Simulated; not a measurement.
# Cl2O4Cu2, PBEsol with spin-orbit coupling: a self-consistent calculation at fixed positions

Program: an electronic-structure code (development build), plane waves with its own PAW datasets. The cell is a known structure type with other elements put in, at an estimated volume. It was generated, and needn't be a real material.

## Input

Lengths are in Å, energies in eV and positions fractional. Keys for the starting density, mixing and convergence are left out.

```yaml
crystal:
  lattice:
    - [2.90601381, 2.93473916, 0.0]
    - [2.90601381, -2.93473916, 0.0]
    - [0.0, 0.0, -6.39610351]
  atoms:
    - { symbol: Cl, position: [0.25, 0.75, 0.21] }
    - { symbol: Cl, position: [0.75, 0.25, 0.79] }
    - { symbol: O, position: [0.47, 0.97, 0.34] }
    - { symbol: O, position: [0.03, 0.53, 0.34] }
    - { symbol: O, position: [0.97, 0.47, 0.66] }
    - { symbol: O, position: [0.53, 0.03, 0.66] }
    - { symbol: Cu, position: [0.25, 0.75, 0.88], spin: 1, spin_axis: [0.0, 0.0, -1.0] }
    - { symbol: Cu, position: [0.75, 0.25, 0.12], spin: 1, spin_axis: [0.0, 0.0, -1.0] }
kpoints:
  mp_grid: { grid: [4, 4, 3], shift: [0.5, 0.5, 0.5] }
magnetization:
  noncollinear: true
  spin_orbit: true
scf:
  occupations: { method: gaussian, width: 0.2277 }
hamiltonian:
  pseudopotentials: { kind: paw_fr }
  xc: pbesol
basis:
  ecutwfc: 420
```

## Result

- Free energy: -17528.4467 eV per cell, -2191.0558 eV per atom (its zero depends on the PAW datasets)
- Energy extrapolated to zero smearing: -17528.4462 eV per cell
- Valence electrons: 76
- k-points at the start of the run: 12
- Spin: spinor wavefunctions, with every site's spin moment under 0.01 μB

Electrons near each atom are the smooth valence density's integral over a sphere (radii in Å: Cl 1.28, O 0.95, Cu 1.40). The spheres may overlap, only waves up to 11 Å⁻¹ are summed, and the values aren't ionic charges.

| Atom | Electrons |
|---|---|
| Cl 1 | 7.91 |
| Cl 2 | 7.91 |
| O 3 | 5.79 |
| O 4 | 5.79 |
| O 5 | 5.79 |
| O 6 | 5.79 |
| Cu 7 | 18.49 |
| Cu 8 | 18.49 |

Long-wave Fourier components of the smooth valence density, as its integral over the cell times exp(-iG·r), in electrons:

| h k l | d, Å | Re | Im |
|---|---|---|---|
| 0 0 1 | 6.396 | 16.6 | 0.00 |
| 0 1 1 | 3.470 | -10.5 | 0.00 |
| 0 1 -1 | 3.470 | 10.5 | 0.00 |
| 1 0 1 | 3.470 | 10.5 | 0.00 |
| 1 0 -1 | 3.470 | -10.5 | 0.00 |
| 0 0 2 | 3.198 | -11.8 | 0.00 |
| 1 -1 0 | 2.935 | -51.9 | 0.00 |
| 1 1 0 | 2.906 | 18.8 | 0.00 |
| 1 -1 1 | 2.667 | -13.0 | 0.00 |
| 1 -1 -1 | 2.667 | -13.0 | 0.00 |
| 1 1 1 | 2.646 | 29.8 | 0.00 |
| 1 1 -1 | 2.646 | 29.8 | 0.00 |
| 0 1 2 | 2.529 | -26.7 | 0.00 |
| 0 1 -2 | 2.529 | 26.7 | 0.00 |

This state isn't known to be the ground state.
